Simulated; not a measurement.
# Ag8Se4, BLYP: a self-consistent calculation at fixed positions

Program: an electronic-structure code (development build), plane waves with its own PAW datasets. The cell is a known structure type with other elements put in, then strained and with its atoms displaced. It was generated, and needn't be a real material.

## Input

Lengths are in Å, energies in eV and positions fractional. Keys for the starting density, mixing and convergence are left out.

```yaml
crystal:
  lattice:
    - [4.28755, -0.015671, -0.044707]
    - [-0.025439, 7.168402, 0.102326]
    - [-1.451964, 0.123029, 8.026662]
  atoms:
    - { symbol: Ag, position: [0.757686, 0.048704, 0.364347] }
    - { symbol: Ag, position: [0.761344, 0.522046, 0.188769] }
    - { symbol: Ag, position: [0.237335, 0.952877, 0.672289] }
    - { symbol: Ag, position: [0.224534, 0.447768, 0.811518] }
    - { symbol: Ag, position: [0.281695, 0.362687, 0.436449] }
    - { symbol: Ag, position: [0.241656, 0.854831, 0.034321] }
    - { symbol: Ag, position: [0.740447, 0.637367, 0.57407] }
    - { symbol: Ag, position: [0.770667, 0.172862, 0.924704] }
    - { symbol: Se, position: [0.33634, 0.248489, 0.180924] }
    - { symbol: Se, position: [0.181268, 0.744189, 0.374429] }
    - { symbol: Se, position: [0.683364, 0.761078, 0.848452] }
    - { symbol: Se, position: [0.850609, 0.222536, 0.656202] }
kpoints:
  mp_grid: { grid: [4, 3, 3], shift: [0.5, 0.5, 0.5] }
magnetization:
  spin_polarized: false
scf:
  occupations: { method: methfessel_paxton, width: 0.0252 }
  lower_state_search: "off"
hamiltonian:
  pseudopotentials: { kind: paw }
  xc: blyp
basis:
  ecutwfc: 420
```

## Result

- Free energy: -82765.2876 eV per cell, -6897.1073 eV per atom (its zero depends on the PAW datasets)
- Energy extrapolated to zero smearing: -82765.2876 eV per cell
- Valence electrons: 216
- k-points at the start of the run: 18
- Spin: not polarised

Electrons near each atom are the smooth valence density's integral over a sphere (radii in Å: Ag 1.40, Se 1.40). The spheres may overlap, only waves up to 11 Å⁻¹ are summed, and the values aren't ionic charges.

| Atom | Electrons |
|---|---|
| Ag 1 | 18.02 |
| Ag 2 | 17.97 |
| Ag 3 | 18.10 |
| Ag 4 | 18.01 |
| Ag 5 | 18.17 |
| Ag 6 | 17.96 |
| Ag 7 | 18.10 |
| Ag 8 | 18.11 |
| Se 9 | 15.18 |
| Se 10 | 15.01 |
| Se 11 | 15.12 |
| Se 12 | 15.32 |

Long-wave Fourier components of the smooth valence density, as the integral over the cell of the density times exp(-iG·r), in electrons:

| h k l | d, Å | Re | Im |
|---|---|---|---|
| 0 0 1 | 8.009 | -9.65 | 8.09 |
| 0 1 0 | 7.166 | -1.21 | -4.83 |
| 0 1 1 | 5.419 | 1.35 | 6.50 |
| 0 1 -1 | 5.265 | 10.7 | -6.51 |
| 1 0 0 | 4.211 | 5.43 | -0.24 |
| 1 0 -1 | 4.055 | -0.86 | -6.88 |
| 0 0 2 | 4.004 | -7.54 | 10.3 |
| 1 -1 0 | 3.634 | -0.53 | 0.29 |
| 1 1 0 | 3.628 | 6.38 | -1.01 |
| 0 2 0 | 3.583 | -15.3 | 3.05 |
| 1 -1 -1 | 3.554 | 9.45 | -2.93 |
| 0 1 2 | 3.539 | 8.50 | 13.6 |
| 1 1 -1 | 3.505 | -12.7 | -9.98 |
| 1 0 1 | 3.468 | -13.2 | 7.41 |

This state isn't known to be the ground state.
